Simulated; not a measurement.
# Cu4F4, PBEsol with spin-orbit coupling: a self-consistent calculation at fixed positions

Program: an electronic-structure code (development build), plane waves with its own PAW datasets. The cell is strained, with displaced atoms. It was generated, and needn't be a real material.

## Input

Lengths are in Å, energies in eV and positions fractional. Keys for the starting density, mixing and convergence are left out.

```yaml
crystal:
  lattice:
    - [-2.129878, 0.057966, 2.174975]
    - [2.266706, -4.292184, 2.195871]
    - [2.136604, 4.278014, 2.297633]
  atoms:
    - { symbol: Cu, position: [0.981, 0.996501, 0.997082], spin: 1, spin_axis: [0.40273, 0.80637, 0.43309] }
    - { symbol: Cu, position: [0.987309, 0.500024, 0.488076], spin: 1, spin_axis: [0.40273, 0.80637, 0.43309] }
    - { symbol: Cu, position: [0.512175, 0.998016, 0.496965], spin: 1, spin_axis: [0.40273, 0.80637, 0.43309] }
    - { symbol: Cu, position: [0.492079, 0.502819, 0.000552], spin: 1, spin_axis: [0.40273, 0.80637, 0.43309] }
    - { symbol: F, position: [0.000856, 0.112209, 0.375934] }
    - { symbol: F, position: [0.010605, 0.626903, 0.875451] }
    - { symbol: F, position: [0.501271, 0.124841, 0.875971] }
    - { symbol: F, position: [0.500361, 0.628063, 0.378587] }
kpoints:
  mp_grid: { grid: [6, 4, 4], shift: [0.5, 0.5, 0.0] }
magnetization:
  noncollinear: true
  spin_orbit: true
scf:
  occupations: { method: fermi_dirac, width: 0.1004 }
hamiltonian:
  pseudopotentials: { kind: paw_fr }
  xc: pbesol
basis:
  ecutwfc: 420
```

## Result

- Free energy: -29550.0953 eV per cell, -3693.7619 eV per atom (its zero depends on the PAW datasets)
- Energy extrapolated to zero smearing: -29550.0389 eV per cell
- Valence electrons: 104
- k-points at the start of the run: 96
- Spin: spinor wavefunctions, with every site's spin moment under 0.01 μB

Electrons near each atom are the smooth valence density's integral over a sphere (radii in Å: Cu 1.40, F 0.96). The spheres may overlap, only waves up to 11 Å⁻¹ are summed, and the values aren't ionic charges.

| Atom | Electrons |
|---|---|
| Cu 1 | 19.55 |
| Cu 2 | 19.46 |
| Cu 3 | 19.75 |
| Cu 4 | 19.49 |
| F 5 | 6.84 |
| F 6 | 6.82 |
| F 7 | 6.82 |
| F 8 | 6.85 |

Long-wave Fourier components of the smooth valence density, as its integral over the cell times exp(-iG·r), in electrons:

| h k l | d, Å | Re | Im |
|---|---|---|---|
| 0 1 0 | 5.082 | 0.49 | 1.40 |
| 0 0 1 | 5.057 | -0.02 | -1.26 |
| 0 1 -1 | 4.283 | -0.45 | -0.85 |
| 0 1 1 | 3.145 | -0.05 | 0.98 |
| 1 0 0 | 3.042 | -0.10 | 2.99 |
| 1 0 1 | 2.653 | 0.25 | -1.93 |
| 1 -1 0 | 2.617 | 0.01 | 2.36 |
| 0 2 -1 | 2.605 | -0.59 | 1.39 |
| 1 1 0 | 2.603 | 0.39 | 2.65 |
| 0 1 -2 | 2.595 | 0.46 | 1.34 |
| 1 0 -1 | 2.563 | -0.27 | -0.85 |
| 0 2 0 | 2.541 | 54.3 | -18.9 |
| 0 0 2 | 2.529 | 53.8 | 22.3 |
| 1 -1 1 | 2.526 | 52.5 | -15.8 |

This state isn't known to be the ground state.
